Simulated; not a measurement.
# O6IrBa2Ho, r2SCAN: a self-consistent calculation at fixed positions

Program: an electronic-structure code (development build), plane waves with its own PAW datasets. The cell is a known structure type with other elements put in, at an estimated volume. It was generated, and needn't be a real material.

## Input

Lengths are in Å, energies in eV and positions fractional. Keys for the starting density, mixing and convergence are left out.

```yaml
crystal:
  lattice:
    - [0.0, 4.146825, 4.146825]
    - [4.146825, 0.0, 4.146825]
    - [4.146825, 4.146825, 0.0]
  atoms:
    - { symbol: O, position: [0.7656, 0.2344, 0.2344] }
    - { symbol: O, position: [0.2344, 0.7656, 0.2344] }
    - { symbol: O, position: [0.2344, 0.7656, 0.7656] }
    - { symbol: O, position: [0.7656, 0.2344, 0.7656] }
    - { symbol: O, position: [0.2344, 0.2344, 0.7656] }
    - { symbol: O, position: [0.7656, 0.7656, 0.2344] }
    - { symbol: Ir, position: [0.0, 0.0, 0.0] }
    - { symbol: Ba, position: [0.25, 0.25, 0.25] }
    - { symbol: Ba, position: [0.75, 0.75, 0.75] }
    - { symbol: Ho, position: [0.5, 0.5, 0.5] }
kpoints:
  mp_grid: { grid: [4, 4, 4], shift: [0.0, 0.0, 0.0] }
magnetization:
  spin_polarized: false
scf:
  occupations: { method: gaussian, width: 0.2714 }
hamiltonian:
  pseudopotentials: { kind: paw }
  xc: r2scan
basis:
  ecutwfc: 500
```

## Result

- Free energy: -38626.9470 eV per cell, -3862.6947 eV per atom (its zero depends on the PAW datasets)
- Energy extrapolated to zero smearing: -38626.7118 eV per cell
- Valence electrons: 94
- k-points at the start of the run: 36 (the crystal's symmetry wasn't imposed)
- Spin: not polarised

Electrons near each atom are the smooth valence density's integral over a sphere (radii in Å: O 0.95, Ir 1.40, Ba 1.40, Ho 1.40). The spheres may overlap, only waves up to 11 Å⁻¹ are summed, and the values aren't ionic charges.

| Atom | Electrons |
|---|---|
| O 1 | 5.74 |
| O 2 | 5.74 |
| O 3 | 5.74 |
| O 4 | 5.74 |
| O 5 | 5.74 |
| O 6 | 5.74 |
| Ir 7 | 16.84 |
| Ba 8 | 7.37 |
| Ba 9 | 7.37 |
| Ho 10 | 19.21 |

Long-wave Fourier components of the smooth valence density, as its integral over the cell times exp(-iG·r), in electrons:

| h k l | d, Å | Re | Im |
|---|---|---|---|
| 0 0 1 | 4.788 | -0.62 | 0.00 |
| 0 1 0 | 4.788 | -0.61 | 0.00 |
| 1 0 0 | 4.788 | -0.62 | 0.00 |
| 1 1 1 | 4.788 | -0.62 | 0.00 |
| 0 1 1 | 4.147 | 28.3 | 0.00 |
| 1 0 1 | 4.147 | 28.3 | 0.00 |
| 1 1 0 | 4.147 | 28.3 | 0.00 |
| 0 1 -1 | 2.932 | 20.7 | 0.00 |
| 1 0 -1 | 2.932 | 20.7 | 0.00 |
| 1 1 2 | 2.932 | 20.7 | 0.00 |
| 1 -1 0 | 2.932 | 20.7 | 0.00 |
| 1 2 1 | 2.932 | 20.7 | 0.00 |
| 2 1 1 | 2.932 | 20.7 | 0.00 |
| 0 1 2 | 2.501 | -4.50 | 0.00 |

This state isn't known to be the ground state.
